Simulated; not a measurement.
# Sm2Pt3Mg3, r2SCAN: a self-consistent calculation at fixed positions

Program: an electronic-structure code (development build), plane waves with its own PAW datasets. The cell is a crystal's, with a point defect. It was generated, and needn't be a real material.

## Input

Lengths are in Å, energies in eV and positions fractional. Keys for the starting density, mixing and convergence are left out.

```yaml
crystal:
  lattice:
    - [3.845953, 6.676665, -0.058969]
    - [-3.686536, 6.584626, 0.043012]
    - [-0.05618, -0.005075, 4.166129]
  atoms:
    - { symbol: Sm, position: [0.365718, 0.643516, 0.946665] }
    - { symbol: Sm, position: [0.542932, 0.071351, 0.909378] }
    - { symbol: Pt, position: [0.016201, 0.985617, 0.984982] }
    - { symbol: Mg, position: [0.716974, 0.30035, 0.476456] }
    - { symbol: Mg, position: [0.294317, 0.976588, 0.392526] }
    - { symbol: Mg, position: [0.993803, 0.791276, 0.477087] }
    - { symbol: Pt, position: [0.287772, 0.393849, 0.494172] }
    - { symbol: Pt, position: [0.664932, 0.676409, 0.499643] }
kpoints:
  mp_grid: { grid: [3, 3, 4], shift: [0.0, 0.5, 0.0] }
magnetization:
  spin_polarized: false
scf:
  occupations: { method: fermi_dirac }
  lower_state_search: standard
hamiltonian:
  pseudopotentials: { kind: paw }
  xc: r2scan
basis:
  ecutwfc: 500
```

## Result

- Free energy: -59899.1264 eV per cell, -7487.3908 eV per atom (its zero depends on the PAW datasets)
- Energy extrapolated to zero smearing: -59898.9235 eV per cell
- Valence electrons: 116
- k-points at the start of the run: 19
- Spin: not polarised

Electrons near each atom are the smooth valence density's integral over a sphere (radii in Å: Sm 1.40, Pt 1.40, Mg 1.40). The spheres may overlap, only waves up to 11 Å⁻¹ are summed, and the values aren't ionic charges.

| Atom | Electrons |
|---|---|
| Sm 1 | 13.82 |
| Sm 2 | 13.70 |
| Pt 3 | 17.07 |
| Mg 4 | 8.88 |
| Mg 5 | 9.07 |
| Mg 6 | 9.09 |
| Pt 7 | 16.98 |
| Pt 8 | 16.92 |

Long-wave Fourier components of the smooth valence density, as its integral over the cell times exp(-iG·r), in electrons:

| h k l | d, Å | Re | Im |
|---|---|---|---|
| 1 1 0 | 6.629 | 13.8 | 7.98 |
| 1 0 0 | 6.616 | -13.5 | -9.56 |
| 0 1 0 | 6.480 | 8.39 | 12.2 |
| 0 0 1 | 4.165 | -16.0 | 3.14 |
| 2 1 0 | 3.852 | 31.1 | 2.71 |
| 1 2 0 | 3.772 | 17.6 | 0.71 |
| 1 -1 0 | 3.764 | 16.3 | -3.46 |
| 1 0 -1 | 3.565 | 5.96 | -0.98 |
| 0 1 1 | 3.540 | 24.1 | 0.09 |
| 1 1 -1 | 3.530 | 25.8 | 3.42 |
| 1 1 1 | 3.524 | 12.3 | 3.12 |
| 1 0 1 | 3.486 | 0.52 | -12.1 |
| 0 1 -1 | 3.469 | 23.5 | 0.80 |
| 2 2 0 | 3.315 | 3.18 | -5.17 |

This state isn't known to be the ground state.
